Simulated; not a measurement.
# Au4Y2Si4, PBE: a self-consistent calculation at fixed positions

Program: an electronic-structure code (development build), plane waves with its own PAW datasets. The cell is a known structure type with other elements put in, at an estimated volume. It was generated, and needn't be a real material.

## Input

Lengths are in Å, energies in eV and positions fractional. Keys for the starting density, mixing and convergence are left out.

```yaml
crystal:
  lattice:
    - [4.220351, 0.0, 0.0]
    - [0.0, 4.220351, 0.0]
    - [0.0, 0.0, 10.07412]
  atoms:
    - { symbol: Au, position: [0.75, 0.25, 0.0] }
    - { symbol: Au, position: [0.25, 0.75, 0.0] }
    - { symbol: Au, position: [0.25, 0.25, 0.626] }
    - { symbol: Au, position: [0.75, 0.75, 0.374] }
    - { symbol: "Y", position: [0.25, 0.25, 0.252] }
    - { symbol: "Y", position: [0.75, 0.75, 0.748] }
    - { symbol: Si, position: [0.75, 0.25, 0.5] }
    - { symbol: Si, position: [0.25, 0.75, 0.5] }
    - { symbol: Si, position: [0.25, 0.25, 0.867] }
    - { symbol: Si, position: [0.75, 0.75, 0.133] }
kpoints:
  mp_grid: { grid: [4, 4, 2], shift: [0.5, 0.5, 0.5] }
magnetization:
  spin_polarized: false
scf:
  occupations: { method: methfessel_paxton, width: 0.0166 }
  lower_state_search: "off"
hamiltonian:
  pseudopotentials: { kind: paw }
  xc: pbe
basis:
  ecutwfc: 420
```

## Result

- Free energy: -62842.6616 eV per cell, -6284.2662 eV per atom (its zero depends on the PAW datasets)
- Energy extrapolated to zero smearing: -62842.6616 eV per cell
- Valence electrons: 114
- k-points at the start of the run: 3
- Spin: not polarised

Electrons near each atom are the smooth valence density's integral over a sphere (radii in Å: Au 1.40, Y 1.40, Si 1.40). The spheres may overlap, only waves up to 11 Å⁻¹ are summed, and the values aren't ionic charges.

| Atom | Electrons |
|---|---|
| Au 1 | 18.14 |
| Au 2 | 18.14 |
| Au 3 | 18.29 |
| Au 4 | 18.29 |
| Y 5 | 8.81 |
| Y 6 | 8.81 |
| Si 7 | 3.67 |
| Si 8 | 3.67 |
| Si 9 | 3.72 |
| Si 10 | 3.72 |

Long-wave Fourier components of the smooth valence density, as the integral over the cell of the density times exp(-iG·r), in electrons:

| h k l | d, Å | Re | Im |
|---|---|---|---|
| 0 0 1 | 10.074 | 8.19 | 0.00 |
| 0 0 2 | 5.037 | 19.6 | 0.00 |
| 0 1 1 | 3.893 | 9.38 | 0.00 |
| 0 1 -1 | 3.893 | -9.38 | 0.00 |
| 1 0 1 | 3.893 | 9.38 | 0.00 |
| 1 0 -1 | 3.893 | -9.38 | 0.00 |
| 0 0 3 | 3.358 | 39.2 | 0.00 |
| 0 1 2 | 3.235 | -22.0 | 0.00 |
| 0 1 -2 | 3.235 | 22.0 | 0.00 |
| 1 0 2 | 3.235 | -22.0 | 0.00 |
| 1 0 -2 | 3.235 | 22.0 | 0.00 |
| 1 1 0 | 2.984 | -10.1 | 0.00 |
| 1 -1 0 | 2.984 | 10.1 | 0.00 |
| 1 1 1 | 2.861 | 35.1 | 0.00 |

This state isn't known to be the ground state.
